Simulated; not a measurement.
# Co2N4C, PBE: a self-consistent calculation at fixed positions

Program: an electronic-structure code (development build), plane waves with its own PAW datasets. The cell is a crystal's, with a point defect. It was generated, and needn't be a real material.

## Input

Lengths are in Å, energies in eV and positions fractional. Keys for the starting density, mixing and convergence are left out.

```yaml
crystal:
  lattice:
    - [1.680582, 2.809053, 0.030654]
    - [-1.615277, 2.771349, -0.003792]
    - [0.099063, 0.044601, 9.236705]
  atoms:
    - { symbol: Co, position: [0.977048, 0.010001, 0.497879], spin: 3.0 }
    - { symbol: Co, position: [0.037074, 0.992589, 0.014799], spin: -3.0 }
    - { symbol: "N", position: [0.685588, 0.656863, 0.374813], spin: 0.0 }
    - { symbol: "N", position: [0.321584, 0.346211, 0.881106], spin: 0.0 }
    - { symbol: "N", position: [0.627852, 0.679403, 0.127451], spin: 0.0 }
    - { symbol: "N", position: [0.310866, 0.32125, 0.621434], spin: 0.0 }
    - { symbol: C, position: [0.317724, 0.35276, 0.761378], spin: 0.0 }
kpoints:
  mp_grid: { grid: [6, 6, 2], shift: [0.5, 0.5, 0.5] }
magnetization:
  spin_polarized: true
  magnetic_field: 2.59
scf:
  occupations: { method: fermi_dirac, width: 0.0499 }
hamiltonian:
  pseudopotentials: { kind: paw }
  xc: pbe
basis:
  ecutwfc: 420
```

## Result

- Free energy: -12031.1346 eV per cell, -1718.7335 eV per atom (its zero depends on the PAW datasets)
- Energy extrapolated to zero smearing: -12031.1088 eV per cell
- Valence electrons: 58
- k-points at the start of the run: 36
- Spin: collinear
- Total spin moment of the cell: about 1.2 μB

Electrons near each atom are the smooth valence density's integral over a sphere (radii in Å: Co 1.39, N 1.02, C 1.06). The spheres may overlap, only waves up to 11 Å⁻¹ are summed, and the values aren't ionic charges. The spin moments are the program's own, from other spheres that don't overlap.

| Atom | Electrons | Spin moment, μB |
|---|---|---|
| Co 1 | 16.35 | 1.17 |
| Co 2 | 16.43 | 0.15 |
| N 3 | 4.34 | -0.29 |
| N 4 | 5.58 | 0.01 |
| N 5 | 4.37 | 0.04 |
| N 6 | 5.16 | 0.04 |
| C 7 | 5.48 | 0.00 |

Long-wave Fourier components of the smooth valence density, as its integral over the cell times exp(-iG·r), in electrons:

| h k l | d, Å | Re | Im |
|---|---|---|---|
| 0 0 1 | 9.235 | 0.19 | 1.63 |
| 0 0 2 | 4.617 | 26.4 | -1.95 |
| 0 0 3 | 3.078 | -0.92 | -5.46 |
| 1 0 0 | 2.866 | 17.0 | -3.84 |
| 0 1 0 | 2.809 | 16.6 | -2.04 |
| 1 1 0 | 2.790 | 16.3 | 0.26 |
| 1 0 1 | 2.755 | 7.94 | -6.56 |
| 1 0 -1 | 2.720 | -9.92 | -3.54 |
| 0 1 -1 | 2.697 | -9.00 | 3.95 |
| 0 1 1 | 2.677 | 8.59 | -1.06 |
| 1 1 1 | 2.677 | -8.37 | -5.63 |
| 1 1 -1 | 2.664 | 9.34 | -0.08 |
| 1 0 2 | 2.461 | 21.5 | -0.94 |
| 0 1 -2 | 2.414 | 22.3 | 3.48 |

This state isn't known to be the ground state.
